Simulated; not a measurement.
# B4Ag2Mo, LDA with spin-orbit coupling: a self-consistent calculation at fixed positions

Program: an electronic-structure code (development build), plane waves with its own PAW datasets. The cell is a known structure type with other elements put in, then strained and with its atoms displaced. It was generated, and needn't be a real material.

## Input

Lengths are in Å, energies in eV and positions fractional. Keys for the starting density, mixing and convergence are left out.

```yaml
crystal:
  lattice:
    - [-5.6e-05, 0.00023, 3.216674]
    - [3.371686, 0.000928, -5.9e-05]
    - [1.687754, 6.845886, -1.607877]
  atoms:
    - { symbol: B, position: [0.909963, 0.544429, 0.900731] }
    - { symbol: B, position: [0.029015, 0.445799, 0.143839] }
    - { symbol: B, position: [0.379489, 0.656182, 0.738174] }
    - { symbol: B, position: [0.623098, 0.417322, 0.236569] }
    - { symbol: Ag, position: [0.165655, 0.828968, 0.373016] }
    - { symbol: Ag, position: [0.823033, 0.166881, 0.648864] }
    - { symbol: Mo, position: [0.54057, 0.059629, 0.007378], spin: 2, spin_axis: [0.23338, 0.94663, -0.22233] }
kpoints:
  mp_grid: { grid: [6, 6, 3], shift: [0.0, 0.0, 0.0] }
magnetization:
  noncollinear: true
  spin_orbit: true
scf:
  occupations: { method: fermi_dirac }
hamiltonian:
  pseudopotentials: { kind: paw_fr }
  xc: lda
basis:
  ecutwfc: 420
```

## Result

- Free energy: -20360.7939 eV per cell, -2908.6848 eV per atom (its zero depends on the PAW datasets)
- Energy extrapolated to zero smearing: -20360.7404 eV per cell
- Valence electrons: 64
- k-points at the start of the run: 108
- Spin: spinor wavefunctions, with every site's spin moment under 0.01 μB

Electrons near each atom are the smooth valence density's integral over a sphere (radii in Å: B 1.15, Ag 1.40, Mo 1.40). The spheres may overlap, only waves up to 11 Å⁻¹ are summed, and the values aren't ionic charges.

| Atom | Electrons |
|---|---|
| B 1 | 3.30 |
| B 2 | 3.56 |
| B 3 | 2.82 |
| B 4 | 3.18 |
| Ag 5 | 18.31 |
| Ag 6 | 18.32 |
| Mo 7 | 13.00 |

Long-wave Fourier components of the smooth valence density, as its integral over the cell times exp(-iG·r), in electrons:

| h k l | d, Å | Re | Im |
|---|---|---|---|
| 0 0 1 | 6.846 | -6.45 | 0.44 |
| 0 0 2 | 3.423 | 1.22 | -0.80 |
| 0 1 1 | 3.274 | 12.1 | -3.35 |
| 0 1 0 | 3.273 | 15.6 | -2.56 |
| 1 0 0 | 3.131 | 5.16 | 3.13 |
| 1 0 -1 | 3.131 | 2.08 | 3.83 |
| 0 1 2 | 2.713 | -14.7 | -0.28 |
| 0 1 -1 | 2.711 | -15.9 | -4.91 |
| 1 0 1 | 2.629 | -26.0 | 2.94 |
| 1 0 -2 | 2.629 | -25.3 | -2.44 |
| 1 -1 -1 | 2.327 | 14.2 | 0.49 |
| 1 1 0 | 2.327 | 15.4 | 3.48 |
| 0 0 3 | 2.282 | 20.7 | -3.74 |
| 1 1 1 | 2.204 | -17.3 | 3.34 |

This state isn't known to be the ground state.
